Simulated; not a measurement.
# Tl2C2, PBE: a self-consistent calculation at fixed positions

Program: an electronic-structure code (development build), plane waves with its own PAW datasets. The cell is strained, with displaced atoms. It was generated, and needn't be a real material.

## Input

Lengths are in Å, energies in eV and positions fractional. Keys for the starting density, mixing and convergence are left out.

```yaml
crystal:
  lattice:
    - [3.971793, -0.053275, -4.001024]
    - [-0.067192, 4.027669, -0.013917]
    - [3.984582, -0.081109, 4.013813]
  atoms:
    - { symbol: Tl, position: [0.976865, 0.047699, 0.038156] }
    - { symbol: Tl, position: [0.541258, 0.995752, 0.504674] }
    - { symbol: C, position: [0.963358, 0.420014, 0.467432] }
    - { symbol: C, position: [0.500865, 0.513424, 0.004871] }
kpoints:
  mp_grid: { grid: [3, 5, 3], shift: [0.5, 0.0, 0.5] }
magnetization:
  spin_polarized: false
scf:
  occupations: { method: fermi_dirac }
  lower_state_search: "off"
hamiltonian:
  pseudopotentials: { kind: paw }
  xc: pbe
basis:
  ecutwfc: 420
```

## Result

- Free energy: -23377.4061 eV per cell, -5844.3515 eV per atom (its zero depends on the PAW datasets)
- Energy extrapolated to zero smearing: -23377.3210 eV per cell
- Valence electrons: 34
- k-points at the start of the run: 23
- Spin: not polarised

Electrons near each atom are the smooth valence density's integral over a sphere (radii in Å: Tl 1.40, C 1.06). The spheres may overlap, only waves up to 11 Å⁻¹ are summed, and the values aren't ionic charges.

| Atom | Electrons |
|---|---|
| Tl 1 | 11.08 |
| Tl 2 | 11.08 |
| C 3 | 2.97 |
| C 4 | 2.93 |

Long-wave Fourier components of the smooth valence density, as its integral over the cell times exp(-iG·r), in electrons:

| h k l | d, Å | Re | Im |
|---|---|---|---|
| 0 0 1 | 5.654 | -0.24 | -2.98 |
| 1 0 0 | 5.637 | 0.17 | 5.01 |
| 0 1 0 | 4.026 | 11.9 | -3.49 |
| 1 0 -1 | 4.007 | 11.0 | 1.15 |
| 1 0 1 | 3.977 | 11.7 | -4.40 |
| 0 1 -1 | 3.325 | -0.07 | -0.06 |
| 1 -1 0 | 3.306 | -0.37 | 6.21 |
| 1 1 0 | 3.247 | 0.70 | -1.22 |
| 0 1 1 | 3.236 | -1.59 | -1.99 |
| 1 -1 1 | 2.878 | 16.8 | -0.75 |
| 1 1 -1 | 2.850 | 16.6 | 0.14 |
| 1 -1 -1 | 2.830 | 15.0 | 1.75 |
| 0 0 2 | 2.827 | 15.9 | -2.67 |
| 2 0 0 | 2.818 | 15.5 | -0.48 |

This state isn't known to be the ground state.
